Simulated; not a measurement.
# K2CdSe2O6, a composed functional: a self-consistent calculation at fixed positions

Program: an electronic-structure code (development build), plane waves with its own PAW datasets. The cell matches entry 1560327 of the Crystallography Open Database, at 1.010 times its volume per atom.

## Input

Lengths are in Å, energies in eV and positions fractional. Keys for the starting density, mixing and convergence are left out.

```yaml
crystal:
  lattice:
    - [5.717225, 0.0, 0.0]
    - [-2.858613, 4.951262, 0.0]
    - [0.0, -3.300838, 6.338067]
  atoms:
    - { symbol: K, position: [0.80396, 0.60782, 0.41178] }
    - { symbol: K, position: [0.19604, 0.39218, 0.58822] }
    - { symbol: Cd, position: [0.0, 0.0, 0.0] }
    - { symbol: Se, position: [0.624, 0.2479, 0.8719] }
    - { symbol: Se, position: [0.376, 0.7521, 0.1281] }
    - { symbol: O, position: [0.74196, 0.01822, 0.76018] }
    - { symbol: O, position: [0.74196, 0.48392, 0.76018] }
    - { symbol: O, position: [0.27626, 0.01822, 0.76018] }
    - { symbol: O, position: [0.25804, 0.98178, 0.23982] }
    - { symbol: O, position: [0.72374, 0.98178, 0.23982] }
    - { symbol: O, position: [0.25804, 0.51608, 0.23982] }
kpoints:
  mp_grid: { grid: [4, 4, 3], shift: [0.0, 0.5, 0.5] }
magnetization:
  spin_polarized: false
scf:
  occupations: { method: fermi_dirac }
  lower_state_search: "off"
hamiltonian:
  pseudopotentials: { kind: paw }
  xc: { exchange: pbe, correlation: lda }
basis:
  ecutwfc: 420
```

## Result

- Free energy: -25891.1662 eV per cell, -2353.7424 eV per atom (its zero depends on the PAW datasets)
- Energy extrapolated to zero smearing: -25891.1662 eV per cell
- Valence electrons: 106
- k-points at the start of the run: 24
- Spin: not polarised

Electrons near each atom are the smooth valence density's integral over a sphere (radii in Å: K 1.40, Cd 1.40, Se 1.40, O 0.95). The spheres may overlap, only waves up to 11 Å⁻¹ are summed, and the values aren't ionic charges.

| Atom | Electrons |
|---|---|
| K 1 | 7.84 |
| K 2 | 7.84 |
| Cd 3 | 18.63 |
| Se 4 | 16.94 |
| Se 5 | 16.94 |
| O 6 | 5.78 |
| O 7 | 5.78 |
| O 8 | 5.78 |
| O 9 | 5.78 |
| O 10 | 5.78 |
| O 11 | 5.78 |

Long-wave Fourier components of the smooth valence density, as its integral over the cell times exp(-iG·r), in electrons:

| h k l | d, Å | Re | Im |
|---|---|---|---|
| 0 0 1 | 6.338 | 26.9 | 0.00 |
| 1 -1 0 | 4.792 | -0.41 | 0.00 |
| 0 1 -1 | 4.792 | -0.39 | 0.00 |
| 1 0 0 | 4.792 | -0.39 | 0.00 |
| 0 1 0 | 4.391 | 16.9 | 0.00 |
| 1 0 -1 | 4.391 | 16.9 | 0.00 |
| 1 -1 1 | 4.391 | 16.8 | 0.00 |
| 1 -1 -1 | 3.429 | -15.8 | 0.00 |
| 0 1 -2 | 3.429 | -15.8 | 0.00 |
| 1 0 1 | 3.429 | -15.8 | 0.00 |
| 0 0 2 | 3.169 | -9.70 | 0.00 |
| 0 1 1 | 3.016 | 42.4 | 0.00 |
| 1 0 -2 | 3.016 | 42.4 | 0.00 |
| 1 -1 2 | 3.016 | 42.4 | 0.00 |

This state isn't known to be the ground state.
